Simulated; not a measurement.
# O4Cu2Ga2, RPBE with spin-orbit coupling: a self-consistent calculation at fixed positions

Program: an electronic-structure code (development build), plane waves with its own PAW datasets. The cell is a known structure type with other elements put in, then strained and with its atoms displaced. It was generated, and needn't be a real material.

## Input

Lengths are in Å, energies in eV and positions fractional. Keys for the starting density, mixing and convergence are left out.

```yaml
crystal:
  lattice:
    - [2.99523, 6.9e-05, -0.007756]
    - [-1.497555, 2.543427, 0.002922]
    - [-0.031657, -0.004506, 11.951751]
  atoms:
    - { symbol: O, position: [0.341577, 0.676119, 0.082396] }
    - { symbol: O, position: [0.663059, 0.335622, 0.576816] }
    - { symbol: O, position: [0.313058, 0.650633, 0.419871] }
    - { symbol: O, position: [0.664453, 0.346516, 0.916391] }
    - { symbol: Cu, position: [0.335717, 0.666283, 0.251138] }
    - { symbol: Cu, position: [0.649343, 0.311224, 0.746881] }
    - { symbol: Ga, position: [0.994715, 0.985371, 0.000911] }
    - { symbol: Ga, position: [0.991038, 0.998286, 0.501199] }
kpoints:
  mp_grid: { grid: [7, 7, 2], shift: [0.0, 0.5, 0.5] }
magnetization:
  noncollinear: true
  spin_orbit: true
scf:
  occupations: { method: gaussian, width: 0.0175 }
hamiltonian:
  pseudopotentials: { kind: paw_fr }
  xc: rpbe
basis:
  ecutwfc: 420
```

## Result

- Free energy: -23115.2334 eV per cell, -2889.4042 eV per atom (its zero depends on the PAW datasets)
- Energy extrapolated to zero smearing: -23115.2334 eV per cell
- Valence electrons: 88
- k-points at the start of the run: 49
- Spin: spinor wavefunctions, with every site's spin moment under 0.01 μB

Electrons near each atom are the smooth valence density's integral over a sphere (radii in Å: O 0.95, Cu 1.40, Ga 1.40). The spheres may overlap, only waves up to 11 Å⁻¹ are summed, and the values aren't ionic charges.

| Atom | Electrons |
|---|---|
| O 1 | 5.75 |
| O 2 | 5.78 |
| O 3 | 5.76 |
| O 4 | 5.74 |
| Cu 5 | 18.29 |
| Cu 6 | 18.26 |
| Ga 7 | 12.98 |
| Ga 8 | 13.18 |

Long-wave Fourier components of the smooth valence density, as the integral over the cell of the density times exp(-iG·r), in electrons:

| h k l | d, Å | Re | Im |
|---|---|---|---|
| 0 0 1 | 11.952 | -0.66 | -0.05 |
| 0 0 2 | 5.976 | -0.20 | -0.54 |
| 0 0 3 | 3.984 | 0.41 | 0.05 |
| 0 0 4 | 2.988 | 39.1 | 0.05 |
| 1 0 0 | 2.581 | -6.21 | -0.15 |
| 1 -1 0 | 2.581 | -4.75 | -0.11 |
| 0 1 0 | 2.543 | -3.73 | 0.11 |
| 1 0 -1 | 2.526 | 28.6 | 1.12 |
| 1 -1 -1 | 2.525 | -29.2 | -0.50 |
| 1 -1 1 | 2.521 | 30.1 | -0.93 |
| 1 0 1 | 2.520 | -29.0 | -1.26 |
| 0 1 -1 | 2.488 | -29.6 | -0.33 |
| 0 1 1 | 2.487 | 30.5 | 2.87 |
| 0 0 5 | 2.390 | -2.36 | 0.19 |

This state isn't known to be the ground state.
